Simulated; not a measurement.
# Ge4N4O2, PBE: a self-consistent calculation at fixed positions

Program: an electronic-structure code (development build), plane waves with its own PAW datasets. The cell is a slab in vacuum. It was generated, and needn't be a real material.

## Input

Lengths are in Å, energies in eV and positions fractional. Keys for the starting density, mixing and convergence are left out.

```yaml
crystal:
  lattice:
    - [5.442056, 0.0, 0.0]
    - [2.456014, 4.871566, 0.0]
    - [0.0, 0.0, 16.973247]
  atoms:
    - { symbol: Ge, position: [0.315121, 0.051555, 0.039997] }
    - { symbol: Ge, position: [0.67159, 0.005395, 0.202401] }
    - { symbol: Ge, position: [0.985583, 0.706744, 0.038427] }
    - { symbol: Ge, position: [0.038848, 0.340729, 0.203638] }
    - { symbol: "N", position: [0.312307, 0.083545, 0.265031] }
    - { symbol: "N", position: [0.638352, 0.947498, 0.096536] }
    - { symbol: "N", position: [0.960772, 0.63627, 0.246913] }
    - { symbol: "N", position: [0.991285, 0.394669, 0.098228] }
    - { symbol: O, position: [0.256946, 0.72767, 0.090555] }
    - { symbol: O, position: [0.720817, 0.308843, 0.250555] }
kpoints:
  mp_grid: { grid: [4, 4, 1], shift: [0.0, 0.0, 0.0] }
magnetization:
  spin_polarized: false
scf:
  occupations: { method: fermi_dirac }
  lower_state_search: "off"
hamiltonian:
  pseudopotentials: { kind: paw }
  xc: pbe
basis:
  ecutwfc: 420
```

## Result

- Free energy: -19839.6903 eV per cell, -1983.9690 eV per atom (its zero depends on the PAW datasets)
- Energy extrapolated to zero smearing: -19839.5023 eV per cell
- Valence electrons: 88
- k-points at the start of the run: 10
- Spin: not polarised

Electrons near each atom are the smooth valence density's integral over a sphere (radii in Å: Ge 1.40, N 1.02, O 0.95). The spheres may overlap, only waves up to 11 Å⁻¹ are summed, and the values aren't ionic charges.

| Atom | Electrons |
|---|---|
| Ge 1 | 13.08 |
| Ge 2 | 13.35 |
| Ge 3 | 13.55 |
| Ge 4 | 14.61 |
| N 5 | 4.55 |
| N 6 | 4.94 |
| N 7 | 4.81 |
| N 8 | 4.85 |
| O 9 | 5.59 |
| O 10 | 5.51 |

Long-wave Fourier components of the smooth valence density, as the integral over the cell of the density times exp(-iG·r), in electrons:

| h k l | d, Å | Re | Im |
|---|---|---|---|
| 0 0 1 | 16.973 | 47.3 | -57.8 |
| 0 0 2 | 8.487 | -8.23 | -40.4 |
| 0 0 3 | 5.658 | -2.74 | -1.10 |
| 0 1 0 | 4.872 | 12.0 | -2.46 |
| 1 0 0 | 4.859 | 15.6 | -1.68 |
| 0 1 1 | 4.683 | -0.95 | 2.29 |
| 0 1 -1 | 4.683 | 18.3 | 13.8 |
| 1 0 1 | 4.672 | 15.7 | -17.6 |
| 1 0 -1 | 4.672 | 3.44 | 1.11 |
| 1 1 0 | 4.640 | -28.3 | 3.32 |
| 1 1 1 | 4.476 | -14.6 | 21.2 |
| 1 1 -1 | 4.476 | -17.5 | -15.0 |
| 0 0 4 | 4.243 | 24.0 | -8.77 |
| 0 1 2 | 4.225 | 5.55 | 14.3 |

This state isn't known to be the ground state.
